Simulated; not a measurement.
# LuF6Mn, PBEsol with spin-orbit coupling: a self-consistent calculation at fixed positions

Program: an electronic-structure code (development build), plane waves with its own PAW datasets. The cell is a known structure type with other elements put in, at an estimated volume. It was generated, and needn't be a real material.

## Input

Lengths are in Å, energies in eV and positions fractional. Keys for the starting density, mixing and convergence are left out.

```yaml
crystal:
  lattice:
    - [2.852473, 1.646872, 4.658067]
    - [-2.852473, 1.646872, 4.658067]
    - [-2.852473, -4.940625, 0.0]
  atoms:
    - { symbol: Lu, position: [0.0, 0.5, 0.5] }
    - { symbol: F, position: [0.468, 0.724, 0.234] }
    - { symbol: F, position: [0.958, 0.234, 0.724] }
    - { symbol: F, position: [0.958, 0.234, 0.234] }
    - { symbol: F, position: [0.532, 0.276, 0.766] }
    - { symbol: F, position: [0.042, 0.766, 0.766] }
    - { symbol: F, position: [0.042, 0.766, 0.276] }
    - { symbol: Mn, position: [0.0, 0.0, 0.0], spin: 4.5, spin_axis: [0.61855, -0.46294, -0.63489] }
kpoints:
  mp_grid: { grid: [5, 4, 4], shift: [0.5, 0.5, 0.5] }
magnetization:
  noncollinear: true
  spin_orbit: true
scf:
  occupations: { method: fermi_dirac }
hamiltonian:
  pseudopotentials: { kind: paw_fr }
  xc: pbesol
basis:
  ecutwfc: 420
```

## Result

- Free energy: -23307.6055 eV per cell, -2913.4507 eV per atom (its zero depends on the PAW datasets)
- Energy extrapolated to zero smearing: -23307.5523 eV per cell
- Valence electrons: 82
- k-points at the start of the run: 40
- Spin: spinor wavefunctions
- Total spin moment of the cell: about (-0.1, -0.2, -4.0) μB

Electrons near each atom are the smooth valence density's integral over a sphere (radii in Å: Lu 1.40, F 0.96, Mn 1.40). The spheres may overlap, only waves up to 11 Å⁻¹ are summed, and the values aren't ionic charges. The spin moments are the program's own, under a smooth weight round each atom that overlaps its neighbours', so an atom can show some of a neighbour's spin and they needn't add up to the total.

| Atom | Electrons | Spin moment (x, y, z), μB |
|---|---|---|
| Lu 1 | 23.00 | 0.00, 0.00, -0.02 |
| F 2 | 6.74 | -0.01, -0.01, -0.23 |
| F 3 | 6.74 | -0.01, -0.01, -0.23 |
| F 4 | 6.74 | -0.01, -0.01, -0.23 |
| F 5 | 6.74 | -0.01, -0.01, -0.23 |
| F 6 | 6.74 | -0.01, -0.01, -0.23 |
| F 7 | 6.74 | -0.01, -0.01, -0.23 |
| Mn 8 | 15.34 | -0.10, -0.14, -3.43 |

Long-wave Fourier components of the smooth valence density, as its integral over the cell times exp(-iG·r), in electrons:

| h k l | d, Å | Re | Im |
|---|---|---|---|
| 1 0 -1 | 4.658 | -7.89 | 0.00 |
| 0 1 0 | 4.658 | -7.89 | 0.00 |
| 1 1 0 | 4.658 | 5.46 | 0.00 |
| 0 0 1 | 4.658 | -7.89 | 0.00 |
| 1 0 0 | 4.034 | 43.0 | 0.00 |
| 0 1 1 | 4.034 | 43.0 | 0.00 |
| 1 1 -1 | 4.034 | 43.0 | 0.00 |
| 1 -1 -1 | 2.853 | 15.9 | 0.00 |
| 1 1 1 | 2.853 | 16.6 | 0.00 |
| 2 1 -1 | 2.853 | 16.6 | 0.00 |
| 1 2 0 | 2.853 | 16.6 | 0.00 |
| 0 1 -1 | 2.853 | 15.9 | 0.00 |
| 1 0 -2 | 2.853 | 15.9 | 0.00 |
| 2 0 -1 | 2.433 | -9.53 | 0.00 |

This state isn't known to be the ground state.
